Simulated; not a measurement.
# Gd4C4B3, a composed functional: a self-consistent calculation at fixed positions

Program: an electronic-structure code (development build), plane waves with its own PAW datasets. The cell is disordered. It was generated, and needn't be a real material.

## Input

Lengths are in Å, energies in eV and positions fractional. Keys for the starting density, mixing and convergence are left out.

```yaml
crystal:
  lattice:
    - [6.732645, -1.232003, 0.307159]
    - [-0.192703, 4.431381, 0.176925]
    - [0.93152, -0.210656, 5.716257]
  atoms:
    - { symbol: Gd, position: [0.264847, 0.126689, 0.863939] }
    - { symbol: Gd, position: [0.692999, 0.74094, 0.632641] }
    - { symbol: Gd, position: [0.692339, 0.241653, 0.034625] }
    - { symbol: Gd, position: [0.013708, 0.350478, 0.376052] }
    - { symbol: C, position: [0.967788, 0.691423, 0.844709] }
    - { symbol: C, position: [0.418705, 0.836919, 0.426374] }
    - { symbol: C, position: [0.075778, 0.881339, 0.560766] }
    - { symbol: C, position: [0.822791, 0.78644, 0.136903] }
    - { symbol: B, position: [0.579932, 0.201656, 0.489126] }
    - { symbol: B, position: [0.347489, 0.697816, 0.150929] }
    - { symbol: B, position: [0.368664, 0.247552, 0.342528] }
kpoints:
  mp_grid: { grid: [3, 4, 3], shift: [0.0, 0.5, 0.0] }
magnetization:
  spin_polarized: false
scf:
  occupations: { method: fermi_dirac }
  lower_state_search: "off"
hamiltonian:
  pseudopotentials: { kind: paw }
  xc: { exchange: { b88: 0.54, rpbe: 0.46 }, correlation: pbesol }
basis:
  ecutwfc: 420
```

## Result

- Free energy: -38909.7104 eV per cell, -3537.2464 eV per atom (its zero depends on the PAW datasets)
- Energy extrapolated to zero smearing: -38908.3543 eV per cell
- Valence electrons: 97
- k-points at the start of the run: 18
- Spin: not polarised

Electrons near each atom are the smooth valence density's integral over a sphere (radii in Å: Gd 1.40, C 1.06, B 1.15). The spheres may overlap, only waves up to 11 Å⁻¹ are summed, and the values aren't ionic charges.

| Atom | Electrons |
|---|---|
| Gd 1 | 15.92 |
| Gd 2 | 16.06 |
| Gd 3 | 16.07 |
| Gd 4 | 15.99 |
| C 5 | 3.59 |
| C 6 | 3.55 |
| C 7 | 3.55 |
| C 8 | 3.42 |
| B 9 | 2.89 |
| B 10 | 2.50 |
| B 11 | 2.60 |

Long-wave Fourier components of the smooth valence density, as its integral over the cell times exp(-iG·r), in electrons:

| h k l | d, Å | Re | Im |
|---|---|---|---|
| 1 0 0 | 6.529 | 2.81 | 10.3 |
| 0 0 1 | 5.662 | -0.74 | 4.45 |
| 1 0 1 | 4.816 | -6.25 | -7.79 |
| 0 1 0 | 4.326 | 4.83 | -11.9 |
| 1 -1 0 | 4.049 | 1.35 | -5.10 |
| 1 0 -1 | 3.888 | -8.82 | 6.09 |
| 0 1 1 | 3.513 | -4.23 | -5.51 |
| 1 -1 1 | 3.445 | 7.17 | 2.50 |
| 0 1 -1 | 3.367 | 18.6 | -24.5 |
| 1 1 0 | 3.283 | -16.5 | -11.5 |
| 2 0 0 | 3.265 | -13.3 | -10.2 |
| 1 -1 -1 | 3.160 | -19.2 | -34.3 |
| 2 0 1 | 3.132 | -15.1 | -12.9 |
| 1 1 1 | 3.031 | 15.1 | 0.13 |

This state isn't known to be the ground state.
